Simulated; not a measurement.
# PtK2Cl6, a composed functional: a self-consistent calculation at fixed positions

Program: an electronic-structure code (development build), plane waves with its own PAW datasets. The cell matches entry 1010235 of the Crystallography Open Database, at 1.035 times its volume per atom.

## Input

Lengths are in Å, energies in eV and positions fractional. Keys for the starting density, mixing and convergence are left out.

```yaml
crystal:
  lattice:
    - [0.0, 4.91841886, 4.91841886]
    - [4.91841886, 0.0, 4.91841886]
    - [4.91841886, 4.91841886, 0.0]
  atoms:
    - { symbol: Pt, position: [0.0, 0.0, 0.0] }
    - { symbol: K, position: [0.25, 0.25, 0.25] }
    - { symbol: K, position: [0.75, 0.75, 0.75] }
    - { symbol: Cl, position: [0.76, 0.24, 0.24] }
    - { symbol: Cl, position: [0.24, 0.76, 0.24] }
    - { symbol: Cl, position: [0.24, 0.76, 0.76] }
    - { symbol: Cl, position: [0.76, 0.24, 0.76] }
    - { symbol: Cl, position: [0.24, 0.24, 0.76] }
    - { symbol: Cl, position: [0.76, 0.76, 0.24] }
kpoints:
  mp_grid: { grid: [3, 3, 3], shift: [0.0, 0.0, 0.0] }
magnetization:
  spin_polarized: false
scf:
  occupations: { method: fermi_dirac, width: 0.1102 }
  lower_state_search: "off"
hamiltonian:
  pseudopotentials: { kind: paw }
  xc:
    exchange: { pbe: { weight: 1.0, kappa: 0.849, mu: 0.2598 } }
    correlation: pbe
basis:
  ecutwfc: 420
```

## Result

- Free energy: -22224.1896 eV per cell, -2469.3544 eV per atom (its zero depends on the PAW datasets)
- Energy extrapolated to zero smearing: -22224.1894 eV per cell
- Valence electrons: 78
- k-points at the start of the run: 4
- Spin: not polarised

Electrons near each atom are the smooth valence density's integral over a sphere (radii in Å: Pt 1.40, K 1.40, Cl 1.28). The spheres may overlap, only waves up to 11 Å⁻¹ are summed, and the values aren't ionic charges.

| Atom | Electrons |
|---|---|
| Pt 1 | 17.04 |
| K 2 | 7.79 |
| K 3 | 7.79 |
| Cl 4 | 6.22 |
| Cl 5 | 6.22 |
| Cl 6 | 6.22 |
| Cl 7 | 6.22 |
| Cl 8 | 6.22 |
| Cl 9 | 6.22 |

Long-wave Fourier components of the smooth valence density, as its integral over the cell times exp(-iG·r), in electrons:

| h k l | d, Å | Re | Im |
|---|---|---|---|
| 0 0 1 | 5.679 | 17.5 | 0.00 |
| 0 1 0 | 5.679 | 17.5 | 0.00 |
| 1 0 0 | 5.679 | 17.5 | 0.00 |
| 1 1 1 | 5.679 | 17.5 | 0.00 |
| 0 1 1 | 4.918 | 11.6 | 0.00 |
| 1 0 1 | 4.918 | 11.6 | 0.00 |
| 1 1 0 | 4.918 | 11.6 | 0.00 |
| 0 1 -1 | 3.478 | 14.9 | 0.00 |
| 1 0 -1 | 3.478 | 14.9 | 0.00 |
| 1 1 2 | 3.478 | 14.9 | 0.00 |
| 1 -1 0 | 3.478 | 14.9 | 0.00 |
| 1 2 1 | 3.478 | 14.9 | 0.00 |
| 2 1 1 | 3.478 | 14.9 | 0.00 |
| 0 1 2 | 2.966 | 10.2 | 0.00 |

This state isn't known to be the ground state.
